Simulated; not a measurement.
# W2O2F2, PBE with spin-orbit coupling: a self-consistent calculation at fixed positions

Program: an electronic-structure code (development build), plane waves with its own PAW datasets. The cell is a known structure type with other elements put in, at an estimated volume. It was generated, and needn't be a real material.

## Input

Lengths are in Å, energies in eV and positions fractional. Keys for the starting density, mixing and convergence are left out.

```yaml
crystal:
  lattice:
    - [3.34658958, 0.0, 0.0]
    - [0.0, 3.34658958, 0.0]
    - [0.0, 0.0, 5.55740997]
  atoms:
    - { symbol: W, position: [0.0, 0.5, 0.208], spin: 1, spin_axis: [0.65017, -0.3981, 0.64714] }
    - { symbol: W, position: [0.5, 0.0, 0.792], spin: 1, spin_axis: [0.65017, -0.3981, 0.64714] }
    - { symbol: O, position: [0.0, 0.0, 0.0] }
    - { symbol: O, position: [0.5, 0.5, 0.0] }
    - { symbol: F, position: [0.0, 0.5, 0.65] }
    - { symbol: F, position: [0.5, 0.0, 0.35] }
kpoints:
  mp_grid: { grid: [5, 5, 3], shift: [0.5, 0.5, 0.5] }
magnetization:
  noncollinear: true
  spin_orbit: true
scf:
  occupations: { method: fermi_dirac }
hamiltonian:
  pseudopotentials: { kind: paw_fr }
  xc: pbe
basis:
  ecutwfc: 420
```

## Result

- Free energy: -23563.4369 eV per cell, -3927.2395 eV per atom (its zero depends on the PAW datasets)
- Energy extrapolated to zero smearing: -23563.3565 eV per cell
- Valence electrons: 54
- k-points at the start of the run: 38
- Spin: spinor wavefunctions
- Total spin moment of the cell: about (1.3, -1.1, 0.0) μB

Electrons near each atom are the smooth valence density's integral over a sphere (radii in Å: W 1.40, O 0.95, F 0.96). The spheres may overlap, only waves up to 11 Å⁻¹ are summed, and the values aren't ionic charges. The spin moments are the program's own, under a smooth weight round each atom that overlaps its neighbours', so an atom can show some of a neighbour's spin and they needn't add up to the total.

| Atom | Electrons | Spin moment (x, y, z), μB |
|---|---|---|
| W 1 | 12.67 | 0.44, -0.37, 0.00 |
| W 2 | 12.67 | 0.44, -0.37, 0.00 |
| O 3 | 5.91 | 0.13, -0.11, 0.00 |
| O 4 | 5.91 | 0.13, -0.11, 0.00 |
| F 5 | 6.68 | 0.09, -0.07, 0.00 |
| F 6 | 6.68 | 0.09, -0.07, 0.00 |

Long-wave Fourier components of the smooth valence density, as its integral over the cell times exp(-iG·r), in electrons:

| h k l | d, Å | Re | Im |
|---|---|---|---|
| 0 0 1 | 5.557 | 9.27 | 0.00 |
| 0 1 1 | 2.867 | 0.00 | 4.84 |
| 0 1 -1 | 2.867 | 0.00 | -4.84 |
| 1 0 1 | 2.867 | 0.00 | -4.84 |
| 1 0 -1 | 2.867 | 0.00 | 4.84 |
| 0 0 2 | 2.779 | -6.29 | 0.00 |
| 1 1 0 | 2.366 | -12.8 | 0.00 |
| 1 -1 0 | 2.366 | -12.8 | 0.00 |
| 1 1 1 | 2.177 | 9.33 | 0.00 |
| 1 1 -1 | 2.177 | 9.33 | 0.00 |
| 1 -1 1 | 2.177 | 9.33 | 0.00 |
| 1 -1 -1 | 2.177 | 9.33 | 0.00 |
| 0 1 2 | 2.138 | 0.00 | 12.7 |
| 0 1 -2 | 2.138 | 0.00 | -12.7 |

This state isn't known to be the ground state.
